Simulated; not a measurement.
# Nd2Cu2Ga6, a composed functional: a self-consistent calculation at fixed positions

Program: an electronic-structure code (development build), plane waves with its own PAW datasets. The cell is strained, with displaced atoms. It was generated, and needn't be a real material.

## Input

Lengths are in Å, energies in eV and positions fractional. Keys for the starting density, mixing and convergence are left out.

```yaml
crystal:
  lattice:
    - [-2.149076, 2.142357, 5.275736]
    - [4.286868, -0.001507, -0.003948]
    - [-0.003014, 8.57752, -0.004485]
  atoms:
    - { symbol: Nd, position: [0.157378, 0.582148, 0.21432] }
    - { symbol: Nd, position: [0.162948, 0.641982, 0.722227] }
    - { symbol: Cu, position: [0.361267, 0.198248, 0.900348] }
    - { symbol: Cu, position: [0.377631, 0.24446, 0.40556] }
    - { symbol: Ga, position: [0.944382, 0.967308, 0.516532] }
    - { symbol: Ga, position: [0.924734, 0.931346, 0.021142] }
    - { symbol: Ga, position: [0.661228, 0.332511, 0.580578] }
    - { symbol: Ga, position: [0.624376, 0.307784, 0.094091] }
    - { symbol: Ga, position: [0.665823, 0.809807, 0.835946] }
    - { symbol: Ga, position: [0.644622, 0.814842, 0.333396] }
kpoints:
  mp_grid: { grid: [4, 5, 3], shift: [0.5, 0.0, 0.5] }
magnetization:
  spin_polarized: false
scf:
  occupations: { method: fermi_dirac }
  lower_state_search: "off"
hamiltonian:
  pseudopotentials: { kind: paw }
  xc: { exchange: { rpbe: 0.49, slater: 0.51 }, correlation: lyp }
basis:
  ecutwfc: 420
```

## Result

- Free energy: -49928.9211 eV per cell, -4992.8921 eV per atom (its zero depends on the PAW datasets)
- Energy extrapolated to zero smearing: -49928.2570 eV per cell
- Valence electrons: 144
- k-points at the start of the run: 30
- Spin: not polarised

Electrons near each atom are the smooth valence density's integral over a sphere (radii in Å: Nd 1.40, Cu 1.40, Ga 1.40). The spheres may overlap, only waves up to 11 Å⁻¹ are summed, and the values aren't ionic charges.

| Atom | Electrons |
|---|---|
| Nd 1 | 11.51 |
| Nd 2 | 11.48 |
| Cu 3 | 18.67 |
| Cu 4 | 18.74 |
| Ga 5 | 12.28 |
| Ga 6 | 12.32 |
| Ga 7 | 12.11 |
| Ga 8 | 12.08 |
| Ga 9 | 12.10 |
| Ga 10 | 12.11 |

Long-wave Fourier components of the smooth valence density, as its integral over the cell times exp(-iG·r), in electrons:

| h k l | d, Å | Re | Im |
|---|---|---|---|
| 0 0 1 | 7.949 | -0.16 | -0.72 |
| 1 0 1 | 5.436 | 0.88 | 1.54 |
| 1 0 0 | 5.275 | -18.2 | 2.21 |
| 0 0 2 | 3.974 | 14.7 | 18.6 |
| 1 -1 0 | 3.974 | 25.8 | -20.2 |
| 1 0 2 | 3.972 | 20.0 | -14.8 |
| 0 1 0 | 3.969 | 11.4 | -13.5 |
| 1 0 -1 | 3.788 | -0.52 | -3.40 |
| 1 -1 1 | 3.775 | 3.24 | -3.05 |
| 0 1 1 | 3.770 | 0.39 | 6.66 |
| 1 -1 -1 | 3.369 | -4.31 | -0.71 |
| 0 1 -1 | 3.366 | 6.32 | -0.61 |
| 1 -1 2 | 3.033 | 22.5 | 8.09 |
| 0 1 2 | 3.031 | 22.1 | -10.0 |

This state isn't known to be the ground state.
